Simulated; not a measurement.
# Al4C4Mg2, r2SCAN: a self-consistent calculation at fixed positions

Program: an electronic-structure code (development build), plane waves with its own PAW datasets. The cell is strained, with displaced atoms. It was generated, and needn't be a real material.

## Input

Lengths are in Å, energies in eV and positions fractional. Keys for the starting density, mixing and convergence are left out.

```yaml
crystal:
  lattice:
    - [5.190819, 3.024916, -0.110383]
    - [-1.727709, 3.020475, 0.024854]
    - [3.342789, -0.015591, 5.999818]
  atoms:
    - { symbol: Al, position: [0.485398, 0.200993, 0.404966] }
    - { symbol: Al, position: [0.970957, 0.823556, 0.417026] }
    - { symbol: Al, position: [0.06873, 0.285745, 0.580607] }
    - { symbol: Al, position: [0.526777, 0.826431, 0.649819] }
    - { symbol: C, position: [0.266226, 0.48144, 0.729624] }
    - { symbol: C, position: [0.785236, 0.818808, 0.757875] }
    - { symbol: C, position: [0.244631, 0.052886, 0.255536] }
    - { symbol: C, position: [0.731071, 0.566778, 0.26857] }
    - { symbol: Mg, position: [0.024315, 0.052146, 0.007048] }
    - { symbol: Mg, position: [0.454607, 0.415691, 0.030965] }
kpoints:
  mp_grid: { grid: [4, 5, 3], shift: [0.0, 0.0, 0.5] }
magnetization:
  spin_polarized: false
scf:
  occupations: { method: fermi_dirac, width: 0.0119 }
  lower_state_search: "off"
hamiltonian:
  pseudopotentials: { kind: paw }
  xc: r2scan
basis:
  ecutwfc: 500
```

## Result

- Free energy: -7015.1135 eV per cell, -701.5114 eV per atom (its zero depends on the PAW datasets)
- Energy extrapolated to zero smearing: -7015.1135 eV per cell
- Valence electrons: 48
- k-points at the start of the run: 31
- Spin: not polarised

Electrons near each atom are the smooth valence density's integral over a sphere (radii in Å: Al 1.40, C 1.06, Mg 1.40). The spheres may overlap, only waves up to 11 Å⁻¹ are summed, and the values aren't ionic charges.

| Atom | Electrons |
|---|---|
| Al 1 | 2.87 |
| Al 2 | 3.03 |
| Al 3 | 3.20 |
| Al 4 | 2.85 |
| C 5 | 3.90 |
| C 6 | 3.66 |
| C 7 | 3.94 |
| C 8 | 3.69 |
| Mg 9 | 8.87 |
| Mg 10 | 8.93 |

Long-wave Fourier components of the smooth valence density, as its integral over the cell times exp(-iG·r), in electrons:

| h k l | d, Å | Re | Im |
|---|---|---|---|
| 0 0 1 | 6.064 | 10.4 | -1.69 |
| 1 0 0 | 5.461 | 0.24 | -4.07 |
| 1 0 1 | 5.305 | -0.21 | -1.55 |
| 1 0 -1 | 3.412 | 0.69 | -4.19 |
| 0 1 0 | 3.357 | -0.17 | -3.85 |
| 0 1 -1 | 3.332 | 3.85 | -4.80 |
| 1 0 2 | 3.298 | -1.16 | -0.80 |
| 0 0 2 | 3.032 | 4.33 | -3.03 |
| 1 1 0 | 3.022 | 6.99 | 1.22 |
| 2 0 1 | 3.002 | 10.5 | 0.72 |
| 1 -1 1 | 2.999 | 4.44 | -1.39 |
| 2 0 0 | 2.731 | 4.65 | 2.19 |
| 1 -1 0 | 2.722 | 18.0 | -1.74 |
| 1 1 -1 | 2.711 | 17.2 | 3.59 |

This state isn't known to be the ground state.
